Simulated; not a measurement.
# Tl2Ni2O10P2, LDA: a self-consistent calculation at fixed positions

Program: an electronic-structure code (development build), plane waves with its own PAW datasets. The cell is a known structure type with other elements put in, at an estimated volume. It was generated, and needn't be a real material.

## Input

Lengths are in Å, energies in eV and positions fractional. Keys for the starting density, mixing and convergence are left out.

```yaml
crystal:
  lattice:
    - [3.74682, 5.387701, 0.0]
    - [-3.55415, 5.387701, 0.0]
    - [-1.797789, -0.53054, 4.721227]
  atoms:
    - { symbol: Tl, position: [0.9552, 0.275, 0.8972] }
    - { symbol: Tl, position: [0.0448, 0.725, 0.1028] }
    - { symbol: Ni, position: [0.725, 0.1388, 0.323] }
    - { symbol: Ni, position: [0.275, 0.8612, 0.677] }
    - { symbol: O, position: [0.926, 0.003, 0.7331] }
    - { symbol: O, position: [0.074, 0.997, 0.2669] }
    - { symbol: P, position: [0.3761, 0.3219, 0.6492] }
    - { symbol: P, position: [0.6239, 0.6781, 0.3508] }
    - { symbol: O, position: [0.236, 0.555, 0.614] }
    - { symbol: O, position: [0.764, 0.445, 0.386] }
    - { symbol: O, position: [0.2954, 0.1625, 0.757] }
    - { symbol: O, position: [0.7046, 0.8375, 0.243] }
    - { symbol: O, position: [0.458, 0.25, 0.399] }
    - { symbol: O, position: [0.542, 0.75, 0.601] }
    - { symbol: O, position: [0.5919, 0.2893, 0.9002] }
    - { symbol: O, position: [0.4081, 0.7107, 0.0998] }
kpoints:
  mp_grid: { grid: [3, 3, 4], shift: [0.5, 0.5, 0.5] }
magnetization:
  spin_polarized: false
scf:
  occupations: { method: fermi_dirac }
  lower_state_search: "off"
hamiltonian:
  pseudopotentials: { kind: paw }
  xc: lda
basis:
  ecutwfc: 420
```

## Result

- Free energy: -40836.8705 eV per cell, -2552.3044 eV per atom (its zero depends on the PAW datasets)
- Energy extrapolated to zero smearing: -40836.7009 eV per cell
- Valence electrons: 132
- k-points at the start of the run: 18
- Spin: not polarised

Electrons near each atom are the smooth valence density's integral over a sphere (radii in Å: Tl 1.40, Ni 1.38, O 0.95, P 1.39). The spheres may overlap, only waves up to 11 Å⁻¹ are summed, and the values aren't ionic charges.

| Atom | Electrons |
|---|---|
| Tl 1 | 11.36 |
| Tl 2 | 11.36 |
| Ni 3 | 17.92 |
| Ni 4 | 17.92 |
| O 5 | 5.58 |
| O 6 | 5.58 |
| P 7 | 11.00 |
| P 8 | 11.00 |
| O 9 | 6.01 |
| O 10 | 6.01 |
| O 11 | 5.95 |
| O 12 | 5.95 |
| O 13 | 5.85 |
| O 14 | 5.85 |
| O 15 | 5.86 |
| O 16 | 5.86 |

Long-wave Fourier components of the smooth valence density, as its integral over the cell times exp(-iG·r), in electrons:

| h k l | d, Å | Re | Im |
|---|---|---|---|
| 0 1 0 | 5.817 | 18.3 | 0.00 |
| 1 0 0 | 5.697 | -2.28 | 0.00 |
| 1 1 0 | 5.354 | 28.7 | 0.00 |
| 0 0 1 | 4.721 | -10.6 | 0.00 |
| 1 0 -1 | 4.505 | -16.6 | 0.00 |
| 0 1 1 | 4.194 | -4.98 | 0.00 |
| 1 1 -1 | 3.755 | -21.3 | 0.00 |
| 1 -1 0 | 3.413 | -16.9 | 0.00 |
| 1 -1 -1 | 3.395 | -1.35 | 0.00 |
| 1 1 1 | 3.360 | 17.8 | 0.00 |
| 0 1 -1 | 3.297 | -3.34 | 0.00 |
| 1 2 0 | 3.193 | 26.1 | 0.00 |
| 2 1 0 | 3.134 | -4.19 | 0.00 |
| 1 0 1 | 3.130 | 43.7 | 0.00 |

This state isn't known to be the ground state.
